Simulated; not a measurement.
# F6NaYH2, PBE: a self-consistent calculation at fixed positions

Program: an electronic-structure code (development build), plane waves with its own PAW datasets. The cell is a known structure type with other elements put in, at an estimated volume. It was generated, and needn't be a real material.

## Input

Lengths are in Å, energies in eV and positions fractional. Keys for the starting density, mixing and convergence are left out.

```yaml
crystal:
  lattice:
    - [0.0, 3.859455, 3.859455]
    - [3.859455, 0.0, 3.859455]
    - [3.859455, 3.859455, 0.0]
  atoms:
    - { symbol: F, position: [0.756, 0.244, 0.244] }
    - { symbol: F, position: [0.244, 0.756, 0.244] }
    - { symbol: F, position: [0.244, 0.756, 0.756] }
    - { symbol: F, position: [0.756, 0.244, 0.756] }
    - { symbol: F, position: [0.244, 0.244, 0.756] }
    - { symbol: F, position: [0.756, 0.756, 0.244] }
    - { symbol: Na, position: [0.5, 0.5, 0.5] }
    - { symbol: "Y", position: [0.0, 0.0, 0.0] }
    - { symbol: H, position: [0.25, 0.25, 0.25] }
    - { symbol: H, position: [0.75, 0.75, 0.75] }
kpoints:
  mp_grid: { grid: [4, 4, 4], shift: [0.0, 0.0, 0.0] }
magnetization:
  spin_polarized: false
scf:
  occupations: { method: cold, width: 0.0484 }
  lower_state_search: "off"
hamiltonian:
  pseudopotentials: { kind: paw }
  xc: pbe
basis:
  ecutwfc: 420
```

## Result

- Free energy: -10210.6491 eV per cell, -1021.0649 eV per atom (its zero depends on the PAW datasets)
- Energy extrapolated to zero smearing: -10210.6514 eV per cell
- Valence electrons: 64
- k-points at the start of the run: 8
- Spin: not polarised

Electrons near each atom are the smooth valence density's integral over a sphere (radii in Å: F 0.96, Na 1.40, Y 1.40, H 0.66). The spheres may overlap, only waves up to 11 Å⁻¹ are summed, and the values aren't ionic charges.

| Atom | Electrons |
|---|---|
| F 1 | 6.77 |
| F 2 | 6.77 |
| F 3 | 6.77 |
| F 4 | 6.77 |
| F 5 | 6.77 |
| F 6 | 6.77 |
| Na 7 | 9.62 |
| Y 8 | 11.05 |
| H 9 | 0.25 |
| H 10 | 0.25 |

Long-wave Fourier components of the smooth valence density, as its integral over the cell times exp(-iG·r), in electrons:

| h k l | d, Å | Re | Im |
|---|---|---|---|
| 0 0 1 | 4.457 | 1.30 | 0.00 |
| 0 1 0 | 4.457 | 1.30 | 0.00 |
| 1 0 0 | 4.457 | 1.30 | 0.00 |
| 1 1 1 | 4.457 | 1.30 | 0.00 |
| 0 1 1 | 3.860 | 25.5 | 0.00 |
| 1 0 1 | 3.860 | 25.5 | 0.00 |
| 1 1 0 | 3.860 | 25.5 | 0.00 |
| 0 1 -1 | 2.729 | 1.48 | 0.00 |
| 1 0 -1 | 2.729 | 1.48 | 0.00 |
| 1 1 2 | 2.729 | 1.48 | 0.00 |
| 1 2 1 | 2.729 | 1.48 | 0.00 |
| 1 -1 0 | 2.729 | 1.48 | 0.00 |
| 2 1 1 | 2.729 | 1.48 | 0.00 |
| 0 1 2 | 2.327 | -2.37 | 0.00 |

This state isn't known to be the ground state.
